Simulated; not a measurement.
# AlS3, r2SCAN0: a self-consistent calculation at fixed positions

Program: an electronic-structure code (development build), plane waves with its own PAW datasets. The system is an isolated atom, molecule or cluster in a periodic box.

## Input

Lengths are in Å, energies in eV and positions fractional. Keys for the starting density, mixing and convergence are left out.

```yaml
crystal:
  lattice:
    - [11.55063, 0.0, 0.0]
    - [0.0, 10.985682, 0.0]
    - [0.0, 0.0, 10.883858]
  atoms:
    - { symbol: Al, position: [0.45446611, 0.558495502, 0.443679521] }
    - { symbol: S, position: [0.368439286, 0.612613409, 0.608989189] }
    - { symbol: S, position: [0.377765714, 0.387386591, 0.391010811] }
    - { symbol: S, position: [0.631560714, 0.522053782, 0.49423152] }
kpoints:
  mp_grid: { grid: [1, 1, 1], shift: [0, 0, 0] }
magnetization:
  spin_polarized: true
scf:
  occupations: { method: fermi_dirac }
hamiltonian:
  pseudopotentials: { kind: paw }
  xc: r2scan0
basis:
  ecutwfc: 500
```

## Result

- Free energy: -3254.0793 eV per cell, -813.5198 eV per atom (its zero depends on the PAW datasets)
- Energy extrapolated to zero smearing: -3254.0793 eV per cell
- Valence electrons: 21
- k-points at the start of the run: 1
- Spin: collinear
- Total spin moment of the cell: about 3.0 μB

Electrons near each atom are the smooth valence density's integral over a sphere (radii in Å: Al 1.40, S 1.32). The spheres may overlap, only waves up to 11 Å⁻¹ are summed, and the values aren't ionic charges. The spin moments are the program's own, from other spheres that don't overlap.

| Atom | Electrons | Spin moment, μB |
|---|---|---|
| Al 1 | 2.58 | -0.03 |
| S 2 | 5.09 | 0.53 |
| S 3 | 5.08 | 0.54 |
| S 4 | 5.08 | 0.54 |

Long-wave Fourier components of the smooth valence density, as its integral over the cell times exp(-iG·r), in electrons:

| h k l | d, Å | Re | Im |
|---|---|---|---|
| 1 0 0 | 11.551 | -14.2 | -4.65 |
| 0 1 0 | 10.986 | -16.6 | 1.55 |
| 0 0 1 | 10.884 | -16.8 | -0.91 |
| 1 1 0 | 7.960 | 11.0 | 1.55 |
| 1 -1 0 | 7.960 | 11.5 | 3.45 |
| 1 0 1 | 7.921 | 11.5 | 3.46 |
| 1 0 -1 | 7.921 | 11.3 | 1.65 |
| 0 1 1 | 7.732 | 9.26 | -0.65 |
| 0 1 -1 | 7.732 | 17.7 | -2.23 |
| 1 1 1 | 6.425 | -6.22 | 2.06 |
| 1 1 -1 | 6.425 | -11.6 | -2.32 |
| 1 -1 1 | 6.425 | -12.2 | -5.67 |
| 1 -1 -1 | 6.425 | -6.56 | 1.75 |
| 2 0 0 | 5.775 | 0.78 | 5.68 |

This state isn't known to be the ground state.
